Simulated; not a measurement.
# Cl6Al2I, r2SCAN: a self-consistent calculation at fixed positions

Program: an electronic-structure code (development build), plane waves with its own PAW datasets. The cell is a crystal's, with a point defect. It was generated, and needn't be a real material.

## Input

Lengths are in Å, energies in eV and positions fractional. Keys for the starting density, mixing and convergence are left out.

```yaml
crystal:
  lattice:
    - [3.130113, 5.445703, 0.017445]
    - [3.187659, -5.478958, -0.007394]
    - [2.046857, -0.024998, -6.310406]
  atoms:
    - { symbol: Cl, position: [0.459786, 0.076793, 0.19664] }
    - { symbol: Cl, position: [0.923959, 0.616362, 0.770736] }
    - { symbol: Cl, position: [0.543788, 0.922153, 0.75963] }
    - { symbol: Cl, position: [0.059543, 0.404753, 0.191576] }
    - { symbol: Cl, position: [0.217212, 0.22697, 0.788805] }
    - { symbol: Cl, position: [0.744637, 0.819087, 0.244271] }
    - { symbol: Al, position: [0.187141, 0.841809, 0.978938] }
    - { symbol: Al, position: [0.853599, 0.172792, 0.019612] }
    - { symbol: I, position: [0.480924, 0.483262, 0.902355] }
kpoints:
  mp_grid: { grid: [4, 4, 3], shift: [0.0, 0.0, 0.5] }
magnetization:
  spin_polarized: false
scf:
  occupations: { method: cold, width: 0.0172 }
  lower_state_search: "off"
hamiltonian:
  pseudopotentials: { kind: paw }
  xc: r2scan
basis:
  ecutwfc: 500
```

## Result

- Free energy: -15110.8737 eV per cell, -1678.9860 eV per atom (its zero depends on the PAW datasets)
- Energy extrapolated to zero smearing: -15110.8737 eV per cell
- Valence electrons: 65
- k-points at the start of the run: 26
- Spin: not polarised

Electrons near each atom are the smooth valence density's integral over a sphere (radii in Å: Cl 1.28, Al 1.40, I 1.40). The spheres may overlap, only waves up to 11 Å⁻¹ are summed, and the values aren't ionic charges.

| Atom | Electrons |
|---|---|
| Cl 1 | 6.32 |
| Cl 2 | 6.34 |
| Cl 3 | 6.34 |
| Cl 4 | 6.40 |
| Cl 5 | 6.68 |
| Cl 6 | 6.27 |
| Al 7 | 2.13 |
| Al 8 | 2.56 |
| I 9 | 15.72 |

Long-wave Fourier components of the smooth valence density, as its integral over the cell times exp(-iG·r), in electrons:

| h k l | d, Å | Re | Im |
|---|---|---|---|
| 0 0 1 | 6.314 | 22.7 | 8.88 |
| 1 -1 0 | 5.462 | 9.55 | 2.69 |
| 0 1 0 | 5.287 | -7.95 | -1.20 |
| 1 0 0 | 5.248 | -12.1 | -0.94 |
| 0 1 1 | 4.737 | -10.3 | -12.4 |
| 1 0 1 | 4.696 | -4.29 | -9.97 |
| 1 -1 -1 | 4.140 | 4.02 | -7.81 |
| 1 -1 1 | 4.122 | 11.8 | 8.43 |
| 0 1 -1 | 3.600 | -7.99 | 4.61 |
| 1 0 -1 | 3.594 | -11.8 | 3.10 |
| 0 0 2 | 3.157 | -15.5 | 7.88 |
| 1 -2 0 | 3.127 | -12.0 | 2.12 |
| 1 1 1 | 3.110 | 6.32 | 7.23 |
| 0 1 2 | 3.108 | -6.44 | -11.7 |

This state isn't known to be the ground state.
